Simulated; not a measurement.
# Tb4S4Ni6C2, r2SCAN: a self-consistent calculation at fixed positions

Program: an electronic-structure code (development build), plane waves with its own PAW datasets. The cell is a stack of two films. It was generated, and needn't be a real material.

## Input

Lengths are in Å, energies in eV and positions fractional. Keys for the starting density, mixing and convergence are left out.

```yaml
crystal:
  lattice:
    - [4.177589, -0.026137, -0.057403]
    - [-2.066157, -3.6574, 0.114729]
    - [-0.222742, -0.385455, 15.702452]
  atoms:
    - { symbol: Tb, position: [0.340558, 0.771539, 0.042756] }
    - { symbol: Tb, position: [0.987229, 0.135091, 0.212544] }
    - { symbol: Tb, position: [0.643605, 0.397646, 0.385233] }
    - { symbol: Tb, position: [0.392949, 0.777009, 0.543597] }
    - { symbol: S, position: [0.640485, 0.440703, 0.119448] }
    - { symbol: S, position: [0.409925, 0.788019, 0.295963] }
    - { symbol: S, position: [0.999905, 0.034936, 0.463844] }
    - { symbol: S, position: [0.660681, 0.455726, 0.614178] }
    - { symbol: Ni, position: [0.52836, 0.374074, 0.868577] }
    - { symbol: Ni, position: [0.866837, 0.026749, 0.875962] }
    - { symbol: Ni, position: [0.137554, 0.686193, 0.865122] }
    - { symbol: Ni, position: [0.90394, 0.413751, 0.72144] }
    - { symbol: Ni, position: [0.561605, 0.701457, 0.710571] }
    - { symbol: Ni, position: [0.300146, 0.08564, 0.720626] }
    - { symbol: C, position: [0.879199, 0.72641, 0.94149] }
    - { symbol: C, position: [0.211096, 0.396343, 0.783951] }
kpoints:
  mp_grid: { grid: [5, 5, 2], shift: [0.5, 0.5, 0.0] }
magnetization:
  spin_polarized: false
scf:
  occupations: { method: fermi_dirac }
  lower_state_search: standard
hamiltonian:
  pseudopotentials: { kind: paw }
  xc: r2scan
basis:
  ecutwfc: 500
```

## Result

- Free energy: -79013.5691 eV per cell, -4938.3481 eV per atom (its zero depends on the PAW datasets)
- Energy extrapolated to zero smearing: -79013.2342 eV per cell
- Valence electrons: 216
- k-points at the start of the run: 26
- Spin: not polarised

Electrons near each atom are the smooth valence density's integral over a sphere (radii in Å: Tb 1.40, S 1.32, Ni 1.38, C 1.06). The spheres may overlap, only waves up to 11 Å⁻¹ are summed, and the values aren't ionic charges.

| Atom | Electrons |
|---|---|
| Tb 1 | 16.90 |
| Tb 2 | 16.98 |
| Tb 3 | 17.01 |
| Tb 4 | 17.17 |
| S 5 | 5.58 |
| S 6 | 5.61 |
| S 7 | 5.65 |
| S 8 | 6.19 |
| Ni 9 | 18.45 |
| Ni 10 | 18.73 |
| Ni 11 | 18.82 |
| Ni 12 | 19.19 |
| Ni 13 | 18.72 |
| Ni 14 | 18.40 |
| C 15 | 4.39 |
| C 16 | 4.55 |

Long-wave Fourier components of the smooth valence density, as its integral over the cell times exp(-iG·r), in electrons:

| h k l | d, Å | Re | Im |
|---|---|---|---|
| 0 0 1 | 15.684 | 13.1 | 59.2 |
| 0 0 2 | 7.842 | -33.2 | 21.1 |
| 0 0 3 | 5.228 | -11.7 | -9.01 |
| 0 0 4 | 3.921 | -7.44 | 16.1 |
| 0 1 0 | 3.667 | -8.77 | 9.48 |
| 1 0 0 | 3.650 | -14.6 | -2.66 |
| 0 1 1 | 3.610 | -5.21 | -6.25 |
| 1 -1 0 | 3.608 | -7.77 | 0.44 |
| 1 0 -1 | 3.556 | 10.8 | -0.01 |
| 1 0 1 | 3.554 | 23.1 | -13.7 |
| 1 -1 -1 | 3.554 | -8.51 | 9.08 |
| 0 1 -1 | 3.533 | 16.5 | 15.9 |
| 1 -1 1 | 3.480 | 9.22 | -1.35 |
| 0 1 2 | 3.385 | 15.6 | 21.2 |

This state isn't known to be the ground state.
